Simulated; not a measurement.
# Al10H2, a composed functional: a self-consistent calculation at fixed positions

Program: an electronic-structure code (development build), plane waves with its own PAW datasets. The cell is a known structure type with other elements put in, then strained and with its atoms displaced. It was generated, and needn't be a real material.

## Input

Lengths are in Å, energies in eV and positions fractional. Keys for the starting density, mixing and convergence are left out.

```yaml
crystal:
  lattice:
    - [2.354111, 4.220311, -0.024399]
    - [-2.396986, 4.245065, 0.023869]
    - [-0.070948, -2.822333, 8.568424]
  atoms:
    - { symbol: Al, position: [0.596415, 0.92113, 0.749481] }
    - { symbol: Al, position: [0.256804, 0.615831, 0.747865] }
    - { symbol: Al, position: [0.918702, 0.254292, 0.761963] }
    - { symbol: Al, position: [0.447114, 0.067013, 0.255794] }
    - { symbol: Al, position: [0.726417, 0.413727, 0.258447] }
    - { symbol: Al, position: [0.107127, 0.747213, 0.255603] }
    - { symbol: H, position: [0.965269, 0.000991, 0.993746] }
    - { symbol: H, position: [0.456462, 0.550454, 0.517872] }
    - { symbol: Al, position: [0.152324, 0.200592, 0.504141] }
    - { symbol: Al, position: [0.350988, 0.311265, 0.000442] }
    - { symbol: Al, position: [0.778194, 0.843791, 0.490223] }
    - { symbol: Al, position: [0.707653, 0.629843, 0.990013] }
kpoints:
  mp_grid: { grid: [5, 5, 2], shift: [0.0, 0.0, 0.0] }
magnetization:
  spin_polarized: false
scf:
  occupations: { method: fermi_dirac }
  lower_state_search: "off"
hamiltonian:
  pseudopotentials: { kind: paw }
  xc: { exchange: { rpbe: 0.12, b88: 0.88 }, correlation: pbesol }
basis:
  ecutwfc: 420
```

## Result

- Free energy: -5447.8368 eV per cell, -453.9864 eV per atom (its zero depends on the PAW datasets)
- Energy extrapolated to zero smearing: -5447.7726 eV per cell
- Valence electrons: 32
- k-points at the start of the run: 26
- Spin: not polarised

Electrons near each atom are the smooth valence density's integral over a sphere (radii in Å: Al 1.40, H 0.66). The spheres may overlap, only waves up to 11 Å⁻¹ are summed, and the values aren't ionic charges.

| Atom | Electrons |
|---|---|
| Al 1 | 2.29 |
| Al 2 | 2.24 |
| Al 3 | 2.33 |
| Al 4 | 2.32 |
| Al 5 | 2.33 |
| Al 6 | 2.21 |
| H 7 | 0.53 |
| H 8 | 0.53 |
| Al 9 | 2.25 |
| Al 10 | 2.24 |
| Al 11 | 2.34 |
| Al 12 | 2.27 |

Long-wave Fourier components of the smooth valence density, as its integral over the cell times exp(-iG·r), in electrons:

| h k l | d, Å | Re | Im |
|---|---|---|---|
| 0 0 1 | 8.567 | -0.16 | 0.20 |
| 0 0 2 | 4.284 | -1.09 | 0.70 |
| 1 1 -1 | 4.176 | 0.01 | 0.25 |
| 0 1 0 | 4.119 | -0.02 | 0.10 |
| 1 0 0 | 4.061 | -0.54 | 0.52 |
| 1 1 0 | 4.020 | -0.82 | 0.04 |
| 1 0 -1 | 3.947 | -0.25 | 0.04 |
| 0 1 -1 | 3.938 | -0.64 | -0.38 |
| 1 1 -2 | 3.535 | -1.26 | 0.14 |
| 0 1 1 | 3.521 | -0.30 | -0.45 |
| 1 0 1 | 3.443 | 0.26 | 0.61 |
| 1 1 1 | 3.267 | 0.49 | 0.24 |
| 1 0 -2 | 3.245 | 0.62 | -0.15 |
| 0 1 -2 | 3.207 | -0.22 | -0.34 |

This state isn't known to be the ground state.
